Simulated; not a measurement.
# Ni2Sn2F12, PBE +U: a self-consistent calculation at fixed positions

Program: an electronic-structure code (development build), plane waves with its own PAW datasets. The cell matches entry 1537436 of the Crystallography Open Database, at 0.992 times its volume per atom.

## Input

Lengths are in Å, energies in eV and positions fractional. Keys for the starting density, mixing and convergence are left out.

```yaml
crystal:
  lattice:
    - [2.56913555, -1.4832968, 9.15088984]
    - [-2.56913555, 1.48328682, 4.57544492]
    - [2.56913555, 4.44987044, 0.0]
  atoms:
    - { symbol: Ni, position: [0.0, 0.5, 0.5] }
    - { symbol: Ni, position: [0.5, 0.5, 0.0] }
    - { symbol: Sn, position: [0.0, 0.0, 0.0] }
    - { symbol: Sn, position: [0.5, 0.0, 0.5] }
    - { symbol: F, position: [0.22, 0.809, 0.201] }
    - { symbol: F, position: [0.72, 0.809, 0.701] }
    - { symbol: F, position: [0.414, 0.421, 0.605] }
    - { symbol: F, position: [0.914, 0.421, 0.105] }
    - { symbol: F, position: [0.115, 0.019, 0.694] }
    - { symbol: F, position: [0.615, 0.019, 0.194] }
    - { symbol: F, position: [0.28, 0.191, 0.299] }
    - { symbol: F, position: [0.78, 0.191, 0.799] }
    - { symbol: F, position: [0.086, 0.579, 0.895] }
    - { symbol: F, position: [0.586, 0.579, 0.395] }
    - { symbol: F, position: [0.385, 0.981, 0.806] }
    - { symbol: F, position: [0.885, 0.981, 0.306] }
kpoints:
  mp_grid: { grid: [3, 4, 4], shift: [0.5, 0.5, 0.0] }
magnetization:
  spin_polarized: true
scf:
  occupations: { method: gaussian, width: 0.0558 }
hamiltonian:
  pseudopotentials: { kind: paw }
  xc: pbe
  hubbard: { projectors: atomic, sites: [{ species: Ni, l: d, u_eff: 4.38 }] }
basis:
  ecutwfc: 420
```

## Result

- Free energy: -33424.3897 eV per cell, -2089.0244 eV per atom (its zero depends on the PAW datasets)
- Energy extrapolated to zero smearing: -33424.3897 eV per cell
- Valence electrons: 148
- k-points at the start of the run: 24
- Spin: collinear
- Total spin moment of the cell: about 4.0 μB

Electrons near each atom are the smooth valence density's integral over a sphere (radii in Å: Ni 1.38, Sn 1.40, F 0.96). The spheres may overlap, only waves up to 11 Å⁻¹ are summed, and the values aren't ionic charges. The spin moments are the program's own, from other spheres that don't overlap.

| Atom | Electrons | Spin moment, μB |
|---|---|---|
| Ni 1 | 16.40 | 1.82 |
| Ni 2 | 16.40 | 1.82 |
| Sn 3 | 13.04 | 0.00 |
| Sn 4 | 13.04 | 0.00 |
| F 5 | 6.71 | 0.02 |
| F 6 | 6.71 | 0.02 |
| F 7 | 6.71 | 0.02 |
| F 8 | 6.71 | 0.02 |
| F 9 | 6.71 | 0.02 |
| F 10 | 6.71 | 0.02 |
| F 11 | 6.71 | 0.02 |
| F 12 | 6.71 | 0.02 |
| F 13 | 6.71 | 0.02 |
| F 14 | 6.71 | 0.02 |
| F 15 | 6.71 | 0.02 |
| F 16 | 6.71 | 0.02 |

Long-wave Fourier components of the smooth valence density, as its integral over the cell times exp(-iG·r), in electrons:

| h k l | d, Å | Re | Im |
|---|---|---|---|
| 2 1 0 | 4.575 | -9.35 | 0.00 |
| 0 1 0 | 4.233 | 1.94 | 0.00 |
| 1 0 1 | 4.233 | 1.94 | 0.00 |
| 1 0 -1 | 4.233 | 1.93 | 0.00 |
| 1 1 -1 | 3.734 | 39.3 | 0.00 |
| 2 0 0 | 3.734 | 39.3 | 0.00 |
| 1 1 1 | 3.734 | 39.3 | 0.00 |
| 3 1 -1 | 2.717 | 47.1 | 0.00 |
| 2 2 0 | 2.717 | 47.1 | 0.00 |
| 3 1 1 | 2.717 | 47.1 | 0.00 |
| 1 -1 1 | 2.569 | 12.3 | 0.00 |
| 1 -1 -1 | 2.569 | 12.3 | 0.00 |
| 0 0 2 | 2.569 | 12.3 | 0.00 |
| 3 2 -1 | 2.336 | -19.6 | 0.00 |

This state isn't known to be the ground state.
